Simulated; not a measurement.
# OsScBa2O6, PBE: a self-consistent calculation at fixed positions

Program: an electronic-structure code (development build), plane waves with its own PAW datasets. The cell is a known structure type with other elements put in, at an estimated volume. It was generated, and needn't be a real material.

## Input

Lengths are in Å, energies in eV and positions fractional. Keys for the starting density, mixing and convergence are left out.

```yaml
crystal:
  lattice:
    - [0.0, 4.04903883, 4.04903883]
    - [4.04903883, 0.0, 4.04903883]
    - [4.04903883, 4.04903883, 0.0]
  atoms:
    - { symbol: Os, position: [0.0, 0.0, 0.0], spin: 2.0 }
    - { symbol: Sc, position: [0.5, 0.5, 0.5] }
    - { symbol: Ba, position: [0.25, 0.25, 0.25] }
    - { symbol: Ba, position: [0.75, 0.75, 0.75] }
    - { symbol: O, position: [0.761790525, 0.238209475, 0.238209475] }
    - { symbol: O, position: [0.238209475, 0.761790525, 0.761790525] }
    - { symbol: O, position: [0.238209475, 0.761790525, 0.238209475] }
    - { symbol: O, position: [0.761790525, 0.238209475, 0.761790525] }
    - { symbol: O, position: [0.238209475, 0.238209475, 0.761790525] }
    - { symbol: O, position: [0.761790525, 0.761790525, 0.238209475] }
kpoints:
  mp_grid: { grid: [4, 4, 4], shift: [0.0, 0.0, 0.0] }
magnetization:
  spin_polarized: true
scf:
  occupations: { method: fermi_dirac }
hamiltonian:
  pseudopotentials: { kind: paw }
  xc: pbe
basis:
  ecutwfc: 420
```

## Result

- Free energy: -28833.9432 eV per cell, -2883.3943 eV per atom (its zero depends on the PAW datasets)
- Energy extrapolated to zero smearing: -28833.8855 eV per cell
- Valence electrons: 83
- k-points at the start of the run: 8
- Spin: collinear
- Total spin moment of the cell: about 2.2 μB

Electrons near each atom are the smooth valence density's integral over a sphere (radii in Å: Os 1.40, Sc 1.40, Ba 1.40, O 0.95). The spheres may overlap, only waves up to 11 Å⁻¹ are summed, and the values aren't ionic charges. The spin moments are the program's own, from other spheres that don't overlap.

| Atom | Electrons | Spin moment, μB |
|---|---|---|
| Os 1 | 15.85 | 0.93 |
| Sc 2 | 10.02 | 0.01 |
| Ba 3 | 7.43 | 0.01 |
| Ba 4 | 7.43 | 0.01 |
| O 5 | 5.75 | 0.09 |
| O 6 | 5.75 | 0.09 |
| O 7 | 5.75 | 0.09 |
| O 8 | 5.75 | 0.09 |
| O 9 | 5.75 | 0.09 |
| O 10 | 5.75 | 0.09 |

Long-wave Fourier components of the smooth valence density, as its integral over the cell times exp(-iG·r), in electrons:

| h k l | d, Å | Re | Im |
|---|---|---|---|
| 0 0 1 | 4.675 | 6.20 | 0.00 |
| 0 1 0 | 4.675 | 6.20 | 0.00 |
| 1 0 0 | 4.675 | 6.20 | 0.00 |
| 1 1 1 | 4.675 | 6.20 | 0.00 |
| 0 1 1 | 4.049 | 18.8 | 0.00 |
| 1 0 1 | 4.049 | 18.8 | 0.00 |
| 1 1 0 | 4.049 | 18.8 | 0.00 |
| 0 1 -1 | 2.863 | 12.2 | 0.00 |
| 1 0 -1 | 2.863 | 12.2 | 0.00 |
| 1 1 2 | 2.863 | 12.2 | 0.00 |
| 1 2 1 | 2.863 | 12.2 | 0.00 |
| 1 -1 0 | 2.863 | 12.2 | 0.00 |
| 2 1 1 | 2.863 | 12.2 | 0.00 |
| 0 1 2 | 2.442 | 1.26 | 0.00 |

This state isn't known to be the ground state.
